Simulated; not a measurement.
# Tm10Ru4, a composed functional: a self-consistent calculation at fixed positions

Program: an electronic-structure code (development build), plane waves with its own PAW datasets. The cell is a known structure type with other elements put in, at an estimated volume. It was generated, and needn't be a real material.

## Input

Lengths are in Å, energies in eV and positions fractional. Keys for the starting density, mixing and convergence are left out.

```yaml
crystal:
  lattice:
    - [0.0, 6.106261, 0.0]
    - [7.600426, -3.053131, 0.0]
    - [0.889257, 0.0, -6.990149]
  atoms:
    - { symbol: Tm, position: [0.2094, 0.1864, 0.584] }
    - { symbol: Tm, position: [0.023, 0.8136, 0.916] }
    - { symbol: Tm, position: [0.7906, 0.8136, 0.416] }
    - { symbol: Tm, position: [0.977, 0.1864, 0.084] }
    - { symbol: Ru, position: [0.3989, 0.22, 0.9239] }
    - { symbol: Ru, position: [0.1789, 0.78, 0.5761] }
    - { symbol: Ru, position: [0.6011, 0.78, 0.0761] }
    - { symbol: Ru, position: [0.8211, 0.22, 0.4239] }
    - { symbol: Tm, position: [0.5838, 0.0, 0.75] }
    - { symbol: Tm, position: [0.4162, 0.0, 0.25] }
    - { symbol: Tm, position: [0.7943, 0.4354, 0.6857] }
    - { symbol: Tm, position: [0.3589, 0.5646, 0.8143] }
    - { symbol: Tm, position: [0.2057, 0.5646, 0.3143] }
    - { symbol: Tm, position: [0.6411, 0.4354, 0.1857] }
kpoints:
  mp_grid: { grid: [3, 3, 3], shift: [0.0, 0.0, 0.5] }
magnetization:
  spin_polarized: false
scf:
  occupations: { method: fermi_dirac }
  lower_state_search: "off"
hamiltonian:
  pseudopotentials: { kind: paw }
  xc: { exchange: { b88: 0.34, rpbe: 0.66 }, correlation: pbesol }
basis:
  ecutwfc: 420
```

## Result

- Free energy: -153031.9271 eV per cell, -10930.8519 eV per atom (its zero depends on the PAW datasets)
- Energy extrapolated to zero smearing: -153030.1147 eV per cell
- Valence electrons: 294
- k-points at the start of the run: 10
- Spin: not polarised

Electrons near each atom are the smooth valence density's integral over a sphere (radii in Å: Tm 1.40, Ru 1.40). The spheres may overlap, only waves up to 11 Å⁻¹ are summed, and the values aren't ionic charges.

| Atom | Electrons |
|---|---|
| Tm 1 | 21.00 |
| Tm 2 | 21.00 |
| Tm 3 | 21.00 |
| Tm 4 | 21.00 |
| Ru 5 | 15.37 |
| Ru 6 | 15.37 |
| Ru 7 | 15.37 |
| Ru 8 | 15.37 |
| Tm 9 | 21.09 |
| Tm 10 | 21.09 |
| Tm 11 | 21.01 |
| Tm 12 | 21.01 |
| Tm 13 | 21.01 |
| Tm 14 | 21.01 |

Long-wave Fourier components of the smooth valence density, as its integral over the cell times exp(-iG·r), in electrons:

| h k l | d, Å | Re | Im |
|---|---|---|---|
| 0 1 0 | 7.540 | 8.57 | 0.00 |
| 1 -1 0 | 5.660 | -9.59 | 0.00 |
| 1 0 0 | 5.660 | -9.59 | 0.00 |
| 1 -1 -1 | 4.504 | 4.21 | 0.00 |
| 1 0 1 | 4.504 | -4.21 | 0.00 |
| 1 0 -1 | 4.300 | -30.1 | 0.00 |
| 1 -1 1 | 4.300 | 30.1 | 0.00 |
| 1 1 0 | 3.881 | 1.01 | 0.00 |
| 1 -2 0 | 3.881 | 1.01 | 0.00 |
| 0 2 0 | 3.770 | -8.60 | 0.00 |
| 1 1 1 | 3.543 | 1.10 | 0.00 |
| 1 -2 -1 | 3.543 | -1.10 | 0.00 |
| 0 0 2 | 3.495 | -22.3 | 0.00 |
| 0 1 2 | 3.336 | -12.1 | 0.00 |

This state isn't known to be the ground state.
